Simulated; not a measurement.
# H2B, a composed functional: a self-consistent calculation at fixed positions

Program: an electronic-structure code (development build), plane waves with its own PAW datasets. The cell is a known structure type with other elements put in, then strained and with its atoms displaced. It was generated, and needn't be a real material.

## Input

Lengths are in Å, energies in eV and positions fractional. Keys for the starting density, mixing and convergence are left out.

```yaml
crystal:
  lattice:
    - [-1.336605, 1.416549, 1.780259]
    - [1.413284, -1.355301, 1.792565]
    - [1.41685, 1.435545, -1.731413]
  atoms:
    - { symbol: H, position: [0.736911, 0.247408, 0.483389] }
    - { symbol: H, position: [0.237132, 0.739371, 0.496101] }
    - { symbol: B, position: [0.000175, 0.024807, 0.012967] }
kpoints:
  mp_grid: { grid: [5, 5, 6], shift: [0, 0, 0] }
magnetization:
  spin_polarized: false
scf:
  occupations: { method: fermi_dirac, width: 0.0816 }
hamiltonian:
  pseudopotentials: { kind: paw }
  xc:
    exchange: hjs_pbesol
    correlation: pbesol
    exx: { coeff: 0.214, omega: 0.239 }
basis:
  ecutwfc: 420
```

## Result

The hybrid ran on the mesh above. Its free energy and density were then corrected to a 8×8×8 mesh, by adding the change that a PBEsol run showed between the two meshes.

- Free energy: -181.0534 eV per cell, -60.3511 eV per atom (its zero depends on the PAW datasets)
- Valence electrons: 5
- k-points at the start of the run: 76
- Spin: not polarised

Electrons near each atom are the smooth valence density's integral over a sphere (radii in Å: H 0.66, B 1.15). The spheres may overlap, only waves up to 11 Å⁻¹ are summed, and the values aren't ionic charges.

| Atom | Electrons |
|---|---|
| H 1 | 0.66 |
| H 2 | 0.65 |
| B 3 | 2.60 |

Long-wave Fourier components of the smooth valence density, as its integral over the cell times exp(-iG·r), in electrons:

| h k l | d, Å | Re | Im |
|---|---|---|---|
| 1 0 0 | 2.262 | 0.64 | 0.00 |
| 0 1 0 | 2.261 | 0.61 | -0.11 |
| 0 1 -1 | 2.192 | 0.63 | -0.05 |
| 1 0 -1 | 2.171 | 0.51 | 0.04 |
| 0 0 1 | 2.063 | -0.35 | -0.11 |
| 1 -1 0 | 1.952 | -0.40 | 0.04 |
| 1 1 -1 | 1.784 | -0.45 | -0.07 |
| 1 -1 1 | 1.424 | 0.38 | 0.04 |
| 1 -1 -1 | 1.413 | 0.35 | -0.02 |
| 1 1 0 | 1.387 | 0.36 | 0.05 |
| 0 2 -1 | 1.321 | 0.30 | 0.01 |
| 1 1 -2 | 1.315 | 0.28 | -0.01 |
| 2 0 -1 | 1.313 | 0.29 | 0.03 |
| 1 0 1 | 1.242 | -0.04 | 0.00 |

This state isn't known to be the ground state.
